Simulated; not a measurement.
# Eu2Ge2I2S8, a composed functional: a self-consistent calculation at fixed positions

Program: an electronic-structure code (development build), plane waves with its own PAW datasets. The cell is a known structure type with other elements put in, then strained and with its atoms displaced. It was generated, and needn't be a real material.

## Input

Lengths are in Å, energies in eV and positions fractional. Keys for the starting density, mixing and convergence are left out.

```yaml
crystal:
  lattice:
    - [-10.691477, 0.077232, 0.030742]
    - [0.028647, -5.32458, 3.354749]
    - [-0.047905, 5.340857, 3.380503]
  atoms:
    - { symbol: Eu, position: [0.969349, 0.985711, 0.024509] }
    - { symbol: Eu, position: [0.512648, 0.012258, 0.976822] }
    - { symbol: Ge, position: [0.760193, 0.698512, 0.28604] }
    - { symbol: Ge, position: [0.253034, 0.285506, 0.713104] }
    - { symbol: I, position: [0.760059, 0.360813, 0.732457] }
    - { symbol: I, position: [0.250891, 0.736791, 0.346719] }
    - { symbol: S, position: [0.949589, 0.506205, 0.090477] }
    - { symbol: S, position: [0.059516, 0.043075, 0.550415] }
    - { symbol: S, position: [0.587464, 0.569062, 0.112319] }
    - { symbol: S, position: [0.419996, 0.071912, 0.526319] }
    - { symbol: S, position: [0.733735, 0.093029, 0.286311] }
    - { symbol: S, position: [0.262177, 0.274519, 0.096101] }
    - { symbol: S, position: [0.753625, 0.791886, 0.695907] }
    - { symbol: S, position: [0.240804, 0.680644, 0.777476] }
kpoints:
  mp_grid: { grid: [2, 3, 3], shift: [0.5, 0.0, 0.0] }
magnetization:
  spin_polarized: false
scf:
  occupations: { method: fermi_dirac }
  lower_state_search: "off"
hamiltonian:
  pseudopotentials: { kind: paw }
  xc: { exchange: slater, correlation: none }
basis:
  ecutwfc: 420
```

## Result

- Free energy: -46177.2699 eV per cell, -3298.3764 eV per atom (its zero depends on the PAW datasets)
- Energy extrapolated to zero smearing: -46176.2580 eV per cell
- Valence electrons: 144
- k-points at the start of the run: 9
- Spin: not polarised

Electrons near each atom are the smooth valence density's integral over a sphere (radii in Å: Eu 1.40, Ge 1.40, I 1.40, S 1.32). The spheres may overlap, only waves up to 11 Å⁻¹ are summed, and the values aren't ionic charges.

| Atom | Electrons |
|---|---|
| Eu 1 | 14.54 |
| Eu 2 | 14.55 |
| Ge 3 | 13.06 |
| Ge 4 | 12.94 |
| I 5 | 14.97 |
| I 6 | 14.96 |
| S 7 | 5.11 |
| S 8 | 5.07 |
| S 9 | 5.28 |
| S 10 | 5.22 |
| S 11 | 5.21 |
| S 12 | 5.13 |
| S 13 | 5.15 |
| S 14 | 5.09 |

Long-wave Fourier components of the smooth valence density, as its integral over the cell times exp(-iG·r), in electrons:

| h k l | d, Å | Re | Im |
|---|---|---|---|
| 1 0 0 | 10.691 | 1.62 | 4.20 |
| 0 0 1 | 5.707 | 12.6 | 0.85 |
| 0 1 0 | 5.682 | 12.9 | 3.50 |
| 2 0 0 | 5.345 | -32.5 | 5.67 |
| 0 1 -1 | 5.332 | -21.4 | -1.83 |
| 1 0 1 | 5.061 | 3.52 | 7.51 |
| 1 -1 0 | 5.024 | 1.68 | -7.14 |
| 1 1 0 | 5.012 | -4.99 | -2.24 |
| 1 0 -1 | 5.008 | -3.51 | 11.6 |
| 1 -1 1 | 4.799 | 6.92 | 1.14 |
| 1 1 -1 | 4.745 | -10.1 | 8.55 |
| 2 0 1 | 3.926 | 32.3 | -4.12 |
| 2 -1 0 | 3.899 | 32.5 | 6.16 |
| 2 1 0 | 3.888 | 36.4 | -2.75 |

This state isn't known to be the ground state.
